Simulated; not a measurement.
# Ge4Yb4S4, PBE +U: a self-consistent calculation at fixed positions

Program: an electronic-structure code (development build), plane waves with its own PAW datasets. The cell is a known structure type with other elements put in, at an estimated volume. It was generated, and needn't be a real material.

## Input

Lengths are in Å, energies in eV and positions fractional. Keys for the starting density, mixing and convergence are left out.

```yaml
crystal:
  lattice:
    - [3.76790734, 3.76790734, 0.0]
    - [5.65186151, 1.88395417, -8.19315145]
    - [1.88395417, 5.65186151, -8.19315145]
  atoms:
    - { symbol: Ge, position: [0.25, 0.75, 0.25] }
    - { symbol: Ge, position: [0.75, 0.25, 0.75] }
    - { symbol: Ge, position: [0.25, 0.25, 0.75] }
    - { symbol: Ge, position: [0.75, 0.75, 0.25] }
    - { symbol: Yb, position: [0.2788, 0.8606, 0.8606] }
    - { symbol: Yb, position: [0.7788, 0.3606, 0.3606] }
    - { symbol: Yb, position: [0.2212, 0.6394, 0.6394] }
    - { symbol: Yb, position: [0.7212, 0.1394, 0.1394] }
    - { symbol: S, position: [0.1226, 0.1887, 0.1887] }
    - { symbol: S, position: [0.6226, 0.6887, 0.6887] }
    - { symbol: S, position: [0.3774, 0.3113, 0.3113] }
    - { symbol: S, position: [0.8774, 0.8113, 0.8113] }
kpoints:
  mp_grid: { grid: [4, 4, 4], shift: [0.0, 0.5, 0.5] }
magnetization:
  spin_polarized: true
scf:
  occupations: { method: methfessel_paxton, width: 0.2594 }
hamiltonian:
  pseudopotentials: { kind: paw }
  xc: pbe
  hubbard:
    projectors: all-electron-ortho-atomic
    sites: [{ species: Yb, l: f, u_eff: 2.58 }]
basis:
  ecutwfc: 420
```

## Result

- Free energy: -75977.9252 eV per cell, -6331.4938 eV per atom (its zero depends on the PAW datasets)
- Energy extrapolated to zero smearing: -75977.9535 eV per cell
- Valence electrons: 176
- k-points at the start of the run: 18
- Spin: collinear, with every site's spin moment under 0.01 μB

Electrons near each atom are the smooth valence density's integral over a sphere (radii in Å: Ge 1.40, Yb 1.40, S 1.32). The spheres may overlap, only waves up to 11 Å⁻¹ are summed, and the values aren't ionic charges.

| Atom | Electrons |
|---|---|
| Ge 1 | 13.02 |
| Ge 2 | 13.02 |
| Ge 3 | 13.02 |
| Ge 4 | 13.02 |
| Yb 5 | 22.20 |
| Yb 6 | 22.20 |
| Yb 7 | 22.20 |
| Yb 8 | 22.20 |
| S 9 | 5.36 |
| S 10 | 5.36 |
| S 11 | 5.36 |
| S 12 | 5.36 |

Long-wave Fourier components of the smooth valence density, as its integral over the cell times exp(-iG·r), in electrons:

| h k l | d, Å | Re | Im |
|---|---|---|---|
| 0 1 1 | 8.193 | 20.8 | 0.00 |
| 0 2 2 | 4.097 | -26.5 | 0.00 |
| 1 1 0 | 3.672 | 41.5 | 0.00 |
| 1 1 2 | 3.672 | 41.5 | 0.00 |
| 1 2 1 | 3.672 | 41.5 | 0.00 |
| 1 0 1 | 3.672 | 41.5 | 0.00 |
| 1 0 -1 | 3.102 | -48.0 | 0.00 |
| 1 2 3 | 3.102 | -48.0 | 0.00 |
| 1 3 2 | 3.102 | -48.0 | 0.00 |
| 1 -1 0 | 3.102 | -48.0 | 0.00 |
| 0 3 3 | 2.731 | 74.2 | 0.00 |
| 2 2 2 | 2.664 | 33.4 | 0.00 |
| 0 1 -1 | 2.664 | 33.4 | 0.00 |
| 0 0 2 | 2.534 | -50.5 | 0.00 |

This state isn't known to be the ground state.
